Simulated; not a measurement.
# Sr2F2S4Bi2, B3LYP: a self-consistent calculation at fixed positions

Program: an electronic-structure code (development build), plane waves with its own PAW datasets. The cell is a crystal's, with a point defect. It was generated, and needn't be a real material.

## Input

Lengths are in Å, energies in eV and positions fractional. Keys for the starting density, mixing and convergence are left out.

```yaml
crystal:
  lattice:
    - [4.016857, -0.007531, 0.012976]
    - [-0.007531, 4.085021, 0.114204]
    - [0.043944, 0.386766, 13.59342]
  atoms:
    - { symbol: Sr, position: [0.247505, 0.239471, 0.103668] }
    - { symbol: Sr, position: [0.738872, 0.749564, 0.899066] }
    - { symbol: F, position: [0.744209, 0.271405, 0.996696] }
    - { symbol: S, position: [0.24593, 0.754517, 0.998322] }
    - { symbol: Bi, position: [0.235609, 0.234758, 0.627645] }
    - { symbol: Bi, position: [0.772335, 0.760742, 0.36735] }
    - { symbol: F, position: [0.231816, 0.258534, 0.370849] }
    - { symbol: S, position: [0.757622, 0.732863, 0.62563] }
    - { symbol: S, position: [0.267926, 0.262248, 0.815092] }
    - { symbol: S, position: [0.74629, 0.76521, 0.185706] }
kpoints:
  mp_grid: { grid: [3, 3, 1], shift: [0, 0, 0] }
magnetization:
  spin_polarized: false
scf:
  occupations: { method: fermi_dirac, width: 0.1007 }
hamiltonian:
  pseudopotentials: { kind: paw }
  xc: b3lyp
basis:
  ecutwfc: 420
```

## Result

The hybrid ran on the mesh above. Its free energy and density were then corrected to a 5×5×2 mesh, by adding the change that a BLYP run showed between the two meshes.

- Free energy: -37190.3831 eV per cell, -3719.0383 eV per atom (its zero depends on the PAW datasets)
- Valence electrons: 88
- k-points at the start of the run: 5
- Spin: not polarised

Electrons near each atom are the smooth valence density's integral over a sphere (radii in Å: Sr 1.40, F 0.96, S 1.32, Bi 1.40). The spheres may overlap, only waves up to 11 Å⁻¹ are summed, and the values aren't ionic charges.

| Atom | Electrons |
|---|---|
| Sr 1 | 8.28 |
| Sr 2 | 8.38 |
| F 3 | 6.79 |
| S 4 | 5.76 |
| Bi 5 | 12.65 |
| Bi 6 | 12.55 |
| F 7 | 6.63 |
| S 8 | 5.28 |
| S 9 | 5.29 |
| S 10 | 5.31 |

Long-wave Fourier components of the smooth valence density, as the integral over the cell of the density times exp(-iG·r), in electrons:

| h k l | d, Å | Re | Im |
|---|---|---|---|
| 0 0 1 | 13.577 | 4.12 | -1.10 |
| 0 0 2 | 6.788 | 7.51 | 1.86 |
| 0 0 3 | 4.526 | 22.4 | 0.41 |
| 0 1 0 | 4.080 | 0.65 | -4.39 |
| 1 0 0 | 4.017 | 2.21 | -0.17 |
| 0 1 1 | 3.970 | 6.04 | -1.08 |
| 1 0 1 | 3.859 | 3.82 | 2.83 |
| 0 1 -1 | 3.848 | -7.75 | 0.39 |
| 1 0 -1 | 3.845 | -9.24 | 5.57 |
| 0 1 2 | 3.587 | -15.3 | -3.53 |
| 1 0 2 | 3.467 | -14.6 | 2.65 |
| 1 0 -2 | 3.447 | 14.4 | 2.10 |
| 0 1 -2 | 3.413 | 13.3 | -1.50 |
| 0 0 4 | 3.394 | -26.2 | -0.91 |

This state isn't known to be the ground state.
